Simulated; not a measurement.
# H4Se8, revPBE: a self-consistent calculation at fixed positions

Program: an electronic-structure code (development build), plane waves with its own PAW datasets. The cell is a known structure type with other elements put in, at an estimated volume, with no exact symmetry. It was generated, and needn't be a real material.

## Input

Lengths are in Å, energies in eV and positions fractional. Keys for the starting density, mixing and convergence are left out.

```yaml
crystal:
  lattice:
    - [5.71388007, 0.00231475, -0.00064539]
    - [0.00231475, 5.70607193, 0.00317863]
    - [-0.00064539, 0.00317863, 5.70924452]
  atoms:
    - { symbol: H, position: [0.99425, 0.982323, 0.017269] }
    - { symbol: H, position: [0.504033, 0.988196, 0.519257] }
    - { symbol: H, position: [0.496163, 0.491145, 0.011317] }
    - { symbol: H, position: [0.969717, 0.48529, 0.491114] }
    - { symbol: Se, position: [0.368662, 0.406989, 0.37928] }
    - { symbol: Se, position: [0.114174, 0.593552, 0.862593] }
    - { symbol: Se, position: [0.858621, 0.119928, 0.602112] }
    - { symbol: Se, position: [0.582894, 0.898996, 0.09632] }
    - { symbol: Se, position: [0.624449, 0.627539, 0.624574] }
    - { symbol: Se, position: [0.882019, 0.411051, 0.120153] }
    - { symbol: Se, position: [0.11604, 0.889558, 0.380647] }
    - { symbol: Se, position: [0.414072, 0.147575, 0.881668] }
kpoints:
  mp_grid: { grid: [3, 3, 3], shift: [0.5, 0.0, 0.5] }
magnetization:
  spin_polarized: false
scf:
  occupations: { method: cold, width: 0.2889 }
  lower_state_search: "off"
hamiltonian:
  pseudopotentials: { kind: paw }
  xc: revpbe
basis:
  ecutwfc: 420
```

## Result

- Free energy: -43840.9966 eV per cell, -3653.4164 eV per atom (its zero depends on the PAW datasets)
- Energy extrapolated to zero smearing: -43841.0008 eV per cell
- Valence electrons: 132
- k-points at the start of the run: 14
- Spin: not polarised

Electrons near each atom are the smooth valence density's integral over a sphere (radii in Å: H 0.66, Se 1.40). The spheres may overlap, only waves up to 11 Å⁻¹ are summed, and the values aren't ionic charges.

| Atom | Electrons |
|---|---|
| H 1 | 0.46 |
| H 2 | 0.48 |
| H 3 | 0.48 |
| H 4 | 0.48 |
| Se 5 | 14.83 |
| Se 6 | 14.95 |
| Se 7 | 14.86 |
| Se 8 | 15.09 |
| Se 9 | 14.84 |
| Se 10 | 14.95 |
| Se 11 | 14.84 |
| Se 12 | 15.13 |

Long-wave Fourier components of the smooth valence density, as its integral over the cell times exp(-iG·r), in electrons:

| h k l | d, Å | Re | Im |
|---|---|---|---|
| 1 0 0 | 5.714 | -3.44 | 1.34 |
| 0 0 1 | 5.709 | -0.43 | 1.53 |
| 0 1 0 | 5.706 | -4.28 | -0.83 |
| 1 1 0 | 4.039 | -3.88 | 4.37 |
| 1 0 -1 | 4.039 | -0.54 | 2.27 |
| 1 0 1 | 4.038 | -8.78 | -2.67 |
| 0 1 1 | 4.038 | -0.60 | -3.16 |
| 1 -1 0 | 4.036 | -5.48 | 1.62 |
| 0 1 -1 | 4.034 | -1.95 | -0.65 |
| 1 1 1 | 3.298 | -42.3 | -2.85 |
| 1 -1 -1 | 3.297 | -32.6 | -2.93 |
| 1 1 -1 | 3.296 | -32.4 | 4.00 |
| 1 -1 1 | 3.294 | -36.1 | -3.80 |
| 2 0 0 | 2.857 | 13.2 | 0.34 |

This state isn't known to be the ground state.
